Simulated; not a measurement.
# O6B2Gd2, PBE: a self-consistent calculation at fixed positions

Program: an electronic-structure code (development build), plane waves with its own PAW datasets. The cell is a slab in vacuum. It was generated, and needn't be a real material.

## Input

Lengths are in Å, energies in eV and positions fractional. Keys for the starting density, mixing and convergence are left out.

```yaml
crystal:
  lattice:
    - [4.131107, 0.0, 0.0]
    - [0.000901, 8.624857, 0.0]
    - [0.0, 0.0, 19.32992601]
  atoms:
    - { symbol: O, position: [0.467224, 0.249922, 0.52676533] }
    - { symbol: O, position: [0.478524, 0.749166, 0.47397251] }
    - { symbol: O, position: [0.248789, 0.244023, 0.44308931] }
    - { symbol: O, position: [0.044492, 0.751688, 0.47140552] }
    - { symbol: O, position: [0.022424, 0.252933, 0.52818503] }
    - { symbol: O, position: [0.25658, 0.74663, 0.55655306] }
    - { symbol: B, position: [0.735137, 0.247637, 0.56026733] }
    - { symbol: B, position: [0.759728, 0.743684, 0.43973267] }
    - { symbol: Gd, position: [0.242387, 0.99994, 0.49852348] }
    - { symbol: Gd, position: [0.23986, 0.495849, 0.50361066] }
kpoints:
  mp_grid: { grid: [4, 2, 1], shift: [0.0, 0.0, 0.0] }
magnetization:
  spin_polarized: false
scf:
  occupations: { method: fermi_dirac }
  lower_state_search: "off"
hamiltonian:
  pseudopotentials: { kind: paw }
  xc: pbe
efield:
  axis: 3
  dipole_correction: true
  amplitude: 0.03
basis:
  ecutwfc: 420
```

## Result

- Free energy: -22358.0606 eV per cell, -2235.8061 eV per atom (its zero depends on the PAW datasets)
- Energy extrapolated to zero smearing: -22357.2725 eV per cell
- Valence electrons: 78
- k-points at the start of the run: 6
- Spin: not polarised

Electrons near each atom are the smooth valence density's integral over a sphere (radii in Å: O 0.95, B 1.15, Gd 1.40). The spheres may overlap, only waves up to 11 Å⁻¹ are summed, and the values aren't ionic charges.

| Atom | Electrons |
|---|---|
| O 1 | 5.94 |
| O 2 | 5.86 |
| O 3 | 5.46 |
| O 4 | 5.89 |
| O 5 | 5.88 |
| O 6 | 5.46 |
| B 7 | 4.89 |
| B 8 | 4.67 |
| Gd 9 | 15.85 |
| Gd 10 | 15.85 |

Long-wave Fourier components of the smooth valence density, as the integral over the cell of the density times exp(-iG·r), in electrons:

| h k l | d, Å | Re | Im |
|---|---|---|---|
| 0 0 1 | 19.330 | -75.4 | 0.22 |
| 0 0 2 | 9.665 | 68.2 | -0.44 |
| 0 1 0 | 8.625 | -0.04 | -0.43 |
| 0 1 1 | 7.876 | 1.75 | -0.18 |
| 0 1 -1 | 7.876 | -1.67 | 1.03 |
| 0 0 3 | 6.443 | -57.9 | 0.63 |
| 0 1 2 | 6.435 | -3.39 | 0.77 |
| 0 1 -2 | 6.435 | 3.34 | -1.55 |
| 0 1 3 | 5.162 | 4.98 | -1.29 |
| 0 1 -3 | 5.162 | -4.96 | 1.98 |
| 0 0 4 | 4.832 | 46.3 | -0.80 |
| 0 2 0 | 4.312 | -9.42 | 0.10 |
| 0 1 4 | 4.216 | -6.57 | 1.70 |
| 0 1 -4 | 4.216 | 6.59 | -2.28 |

This state isn't known to be the ground state. Spin polarisation was switched off, and a magnetic state may lie much lower.
